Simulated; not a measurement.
# Ge3Rh3Ho3, r2SCAN +U: a self-consistent calculation at fixed positions

Program: an electronic-structure code (development build), plane waves with its own PAW datasets. The cell is a known structure type with other elements put in, at an estimated volume. It was generated, and needn't be a real material.

## Input

Lengths are in Å, energies in eV and positions fractional. Keys for the starting density, mixing and convergence are left out.

```yaml
crystal:
  lattice:
    - [3.589514, 6.21722, 0.0]
    - [-3.589514, 6.21722, 0.0]
    - [0.0, 0.0, 3.588087]
  atoms:
    - { symbol: Ge, position: [0.73784, 0.26216, 0.5] }
    - { symbol: Ge, position: [0.26216, 0.0, 0.5] }
    - { symbol: Ge, position: [0.0, 0.73784, 0.5] }
    - { symbol: Rh, position: [0.0, 0.0, 0.0] }
    - { symbol: Ho, position: [0.40395, 0.59605, 0.0] }
    - { symbol: Ho, position: [0.59605, 0.0, 0.0] }
    - { symbol: Ho, position: [0.0, 0.40395, 0.0] }
    - { symbol: Rh, position: [0.3333, 0.3334, 0.5] }
    - { symbol: Rh, position: [0.6667, 0.6666, 0.5] }
kpoints:
  mp_grid: { grid: [3, 3, 5], shift: [0.0, 0.0, 0.5] }
magnetization:
  spin_polarized: false
scf:
  occupations: { method: fermi_dirac }
hamiltonian:
  pseudopotentials: { kind: paw }
  xc: r2scan
  hubbard:
    projectors: all-electron-ortho-atomic
    sites:
      - { species: Ho, l: f, u_eff: 6.25 }
      - { species: Rh, l: d, u_eff: 1.02 }
basis:
  ecutwfc: 500
```

## Result

- Free energy: -66139.6053 eV per cell, -7348.8450 eV per atom (its zero depends on the PAW datasets)
- Energy extrapolated to zero smearing: -66139.5117 eV per cell
- Valence electrons: 156
- k-points at the start of the run: 12
- Spin: not polarised

Electrons near each atom are the smooth valence density's integral over a sphere (radii in Å: Ge 1.40, Rh 1.40, Ho 1.40). The spheres may overlap, only waves up to 11 Å⁻¹ are summed, and the values aren't ionic charges.

| Atom | Electrons |
|---|---|
| Ge 1 | 13.14 |
| Ge 2 | 13.14 |
| Ge 3 | 13.14 |
| Rh 4 | 16.59 |
| Ho 5 | 18.99 |
| Ho 6 | 18.99 |
| Ho 7 | 18.99 |
| Rh 8 | 16.55 |
| Rh 9 | 16.55 |

Eigenvalues of the Hubbard occupation matrices (for one spin):

- Rh 4 4d: 0.76 0.76 0.88 0.88 0.92
- Ho 5 4f: 0.01 0.06 1.00 1.00 1.00 1.00 1.00
- Ho 6 4f: 0.01 0.06 1.00 1.00 1.00 1.00 1.00
- Ho 7 4f: 0.01 0.06 1.00 1.00 1.00 1.00 1.00
- Rh 8 4d: 0.82 0.83 0.83 0.88 0.88
- Rh 9 4d: 0.82 0.83 0.83 0.88 0.88

Long-wave Fourier components of the smooth valence density, as the integral over the cell of the density times exp(-iG·r), in electrons:

| h k l | d, Å | Re | Im |
|---|---|---|---|
| 0 1 0 | 6.217 | -1.30 | 0.00 |
| 1 0 0 | 6.217 | -1.28 | 0.00 |
| 1 1 0 | 6.217 | -1.28 | 0.00 |
| 1 -1 0 | 3.590 | 5.33 | 8.31 |
| 1 2 0 | 3.590 | 5.33 | 8.31 |
| 2 1 0 | 3.590 | 5.33 | -8.31 |
| 0 0 1 | 3.588 | 0.75 | 0.00 |
| 0 2 0 | 3.109 | 13.9 | 0.00 |
| 2 0 0 | 3.109 | 13.9 | 0.00 |
| 2 2 0 | 3.109 | 13.9 | 0.00 |
| 0 1 1 | 3.108 | 5.04 | 0.00 |
| 0 1 -1 | 3.108 | 5.04 | 0.00 |
| 1 0 1 | 3.108 | 5.03 | 0.00 |
| 1 0 -1 | 3.108 | 5.03 | 0.00 |

This state isn't known to be the ground state. Spin polarisation was switched off, and a magnetic state may lie much lower.
